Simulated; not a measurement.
# Pd4C8Dy4, r2SCAN: a self-consistent calculation at fixed positions

Program: an electronic-structure code (development build), plane waves with its own PAW datasets. The cell is a known structure type with other elements put in, then strained and with its atoms displaced. It was generated, and needn't be a real material.

## Input

Lengths are in Å, energies in eV and positions fractional. Keys for the starting density, mixing and convergence are left out.

```yaml
crystal:
  lattice:
    - [3.849738, -0.008036, 0.009482]
    - [-0.008036, 3.941276, -0.045276]
    - [0.036871, -0.176051, 15.158905]
  atoms:
    - { symbol: Pd, position: [0.097122, 0.145753, 0.588838] }
    - { symbol: Pd, position: [0.820798, 0.183295, 0.35491] }
    - { symbol: Pd, position: [0.846528, 0.810934, 0.102499] }
    - { symbol: Pd, position: [0.120773, 0.836006, 0.846857] }
    - { symbol: C, position: [0.215071, 0.138717, 0.460351] }
    - { symbol: C, position: [0.832777, 0.139887, 0.225856] }
    - { symbol: C, position: [0.862548, 0.829144, 0.963961] }
    - { symbol: C, position: [0.131587, 0.900286, 0.71089] }
    - { symbol: C, position: [0.124877, 0.685783, 0.631946] }
    - { symbol: C, position: [0.341334, 0.152866, 0.388979] }
    - { symbol: C, position: [0.836655, 0.330857, 0.137684] }
    - { symbol: C, position: [0.624611, 0.871399, 0.875643] }
    - { symbol: Dy, position: [0.390157, 0.340222, 0.001827] }
    - { symbol: Dy, position: [0.622019, 0.378919, 0.762035] }
    - { symbol: Dy, position: [0.692458, 0.661057, 0.494848] }
    - { symbol: Dy, position: [0.35392, 0.636711, 0.249799] }
kpoints:
  mp_grid: { grid: [5, 5, 2], shift: [0.0, 0.5, 0.0] }
magnetization:
  spin_polarized: false
scf:
  occupations: { method: fermi_dirac, width: 0.0764 }
hamiltonian:
  pseudopotentials: { kind: paw }
  xc: r2scan
basis:
  ecutwfc: 500
```

## Result

- Free energy: -72409.3040 eV per cell, -4525.5815 eV per atom (its zero depends on the PAW datasets)
- Energy extrapolated to zero smearing: -72408.8400 eV per cell
- Valence electrons: 184
- k-points at the start of the run: 26
- Spin: not polarised

Electrons near each atom are the smooth valence density's integral over a sphere (radii in Å: Pd 1.40, C 1.06, Dy 1.40). The spheres may overlap, only waves up to 11 Å⁻¹ are summed, and the values aren't ionic charges.

| Atom | Electrons |
|---|---|
| Pd 1 | 17.92 |
| Pd 2 | 18.07 |
| Pd 3 | 17.82 |
| Pd 4 | 18.07 |
| C 5 | 4.64 |
| C 6 | 3.94 |
| C 7 | 3.83 |
| C 8 | 4.04 |
| C 9 | 4.06 |
| C 10 | 4.74 |
| C 11 | 3.96 |
| C 12 | 3.99 |
| Dy 13 | 17.80 |
| Dy 14 | 17.84 |
| Dy 15 | 17.89 |
| Dy 16 | 17.81 |

Long-wave Fourier components of the smooth valence density, as its integral over the cell times exp(-iG·r), in electrons:

| h k l | d, Å | Re | Im |
|---|---|---|---|
| 0 0 1 | 15.156 | -0.72 | -1.65 |
| 0 0 2 | 7.578 | 1.75 | 4.79 |
| 0 0 3 | 5.052 | -8.22 | -2.84 |
| 0 1 0 | 3.941 | -1.35 | 1.73 |
| 1 0 0 | 3.850 | 4.50 | 9.18 |
| 0 1 -1 | 3.835 | -7.60 | 8.94 |
| 0 1 1 | 3.792 | -0.56 | 14.7 |
| 0 0 4 | 3.789 | 11.8 | -25.4 |
| 1 0 1 | 3.736 | 2.72 | -3.55 |
| 1 0 -1 | 3.727 | -18.2 | -11.6 |
| 0 1 -2 | 3.530 | 0.83 | -5.91 |
| 0 1 2 | 3.463 | 9.41 | 1.02 |
| 1 0 2 | 3.439 | 2.21 | -6.79 |
| 1 0 -2 | 3.425 | 4.49 | 14.7 |

This state isn't known to be the ground state.
